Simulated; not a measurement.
# I, a composed functional: a self-consistent calculation at fixed positions

Program: an electronic-structure code (development build), plane waves with its own PAW datasets. The cell is a known structure type with other elements put in, at an estimated volume. It was generated, and needn't be a real material.

## Input

Lengths are in Å, energies in eV and positions fractional. Keys for the starting density, mixing and convergence are left out.

```yaml
crystal:
  lattice:
    - [-2.691896, 2.691896, 2.691896]
    - [2.691896, -2.691896, 2.691896]
    - [2.691896, 2.691896, -2.691896]
  atoms:
    - { symbol: I, position: [0.0, 0.0, 0.0] }
kpoints:
  mp_grid: { grid: [5, 5, 5], shift: [0.5, 0.5, 0.5] }
magnetization:
  spin_polarized: false
scf:
  occupations: { method: fermi_dirac }
  lower_state_search: "off"
hamiltonian:
  pseudopotentials: { kind: paw }
  xc: { exchange: { pbe: 0.6, rpw86: 0.4 }, correlation: pbe }
basis:
  ecutwfc: 420
```

## Result

- Free energy: -7533.0638 eV per cell, -7533.0638 eV per atom (its zero depends on the PAW datasets)
- Energy extrapolated to zero smearing: -7532.9799 eV per cell
- Valence electrons: 17
- k-points at the start of the run: 10
- Spin: not polarised

Electrons near each atom are the smooth valence density's integral over a sphere (radii in Å: I 1.40). The spheres may overlap, only waves up to 11 Å⁻¹ are summed, and the values aren't ionic charges.

| Atom | Electrons |
|---|---|
| I 1 | 14.85 |

Long-wave Fourier components of the smooth valence density, as its integral over the cell times exp(-iG·r), in electrons:

| h k l | d, Å | Re | Im |
|---|---|---|---|
| 0 0 1 | 3.807 | 11.9 | 0.00 |
| 0 1 0 | 3.807 | 11.9 | 0.00 |
| 0 1 -1 | 3.807 | 11.9 | 0.00 |
| 1 0 0 | 3.807 | 11.9 | 0.00 |
| 1 0 -1 | 3.807 | 11.9 | 0.00 |
| 1 -1 0 | 3.807 | 11.9 | 0.00 |
| 1 -1 -1 | 2.692 | 9.09 | 0.00 |
| 1 1 -1 | 2.692 | 9.09 | 0.00 |
| 1 -1 1 | 2.692 | 9.09 | 0.00 |
| 2 0 -1 | 2.198 | 7.32 | 0.00 |
| 2 -1 0 | 2.198 | 7.32 | 0.00 |
| 2 -1 -1 | 2.198 | 7.32 | 0.00 |
| 0 1 1 | 2.198 | 7.32 | 0.00 |
| 0 1 -2 | 2.198 | 7.32 | 0.00 |

This state isn't known to be the ground state.
